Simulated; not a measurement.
# SrO6GeTe, PBE: a self-consistent calculation at fixed positions

Program: an electronic-structure code (development build), plane waves with its own PAW datasets. The cell is strained, with displaced atoms. It was generated, and needn't be a real material.

## Input

Lengths are in Å, energies in eV and positions fractional. Keys for the starting density, mixing and convergence are left out.

```yaml
crystal:
  lattice:
    - [2.643809, 4.474545, -0.00028]
    - [-2.480032, 4.379988, -0.075294]
    - [0.080023, -0.046547, 5.644825]
  atoms:
    - { symbol: Sr, position: [0.986526, 0.026624, 0.986747] }
    - { symbol: O, position: [0.407461, 0.59443, 0.302411] }
    - { symbol: O, position: [0.99841, 0.377742, 0.320882] }
    - { symbol: O, position: [0.589629, 0.999755, 0.321688] }
    - { symbol: O, position: [0.965589, 0.632163, 0.710238] }
    - { symbol: O, position: [0.621062, 0.358507, 0.678636] }
    - { symbol: O, position: [0.363891, 0.978059, 0.669194] }
    - { symbol: Ge, position: [0.65412, 0.693163, 0.476363] }
    - { symbol: Te, position: [0.320182, 0.332391, 0.496119] }
kpoints:
  mp_grid: { grid: [4, 4, 3], shift: [0.0, 0.0, 0.5] }
magnetization:
  spin_polarized: false
scf:
  occupations: { method: fermi_dirac }
  lower_state_search: "off"
hamiltonian:
  pseudopotentials: { kind: paw }
  xc: pbe
basis:
  ecutwfc: 420
```

## Result

- Free energy: -18223.3517 eV per cell, -2024.8169 eV per atom (its zero depends on the PAW datasets)
- Energy extrapolated to zero smearing: -18223.3517 eV per cell
- Valence electrons: 76
- k-points at the start of the run: 26
- Spin: not polarised

Electrons near each atom are the smooth valence density's integral over a sphere (radii in Å: Sr 1.40, O 0.95, Ge 1.40, Te 1.40). The spheres may overlap, only waves up to 11 Å⁻¹ are summed, and the values aren't ionic charges.

| Atom | Electrons |
|---|---|
| Sr 1 | 7.97 |
| O 2 | 5.77 |
| O 3 | 5.83 |
| O 4 | 6.00 |
| O 5 | 5.67 |
| O 6 | 5.72 |
| O 7 | 5.81 |
| Ge 8 | 14.95 |
| Te 9 | 15.45 |

Long-wave Fourier components of the smooth valence density, as the integral over the cell of the density times exp(-iG·r), in electrons:

| h k l | d, Å | Re | Im |
|---|---|---|---|
| 0 0 1 | 5.642 | -30.7 | -1.37 |
| 1 0 0 | 4.505 | -10.6 | -0.08 |
| 1 1 0 | 4.425 | -11.5 | -1.79 |
| 0 1 0 | 4.361 | -7.81 | -0.95 |
| 1 0 1 | 3.550 | 18.6 | 4.44 |
| 1 1 -1 | 3.512 | 20.5 | -1.02 |
| 0 1 -1 | 3.508 | 14.3 | -2.43 |
| 1 0 -1 | 3.492 | 18.4 | -2.05 |
| 1 1 1 | 3.452 | 17.3 | 2.73 |
| 0 1 1 | 3.396 | 14.2 | 1.43 |
| 0 0 2 | 2.821 | 4.07 | 4.09 |
| 2 1 0 | 2.598 | 7.84 | 0.40 |
| 1 -1 0 | 2.560 | 9.81 | 2.21 |
| 1 2 0 | 2.515 | 9.86 | -4.89 |

This state isn't known to be the ground state.
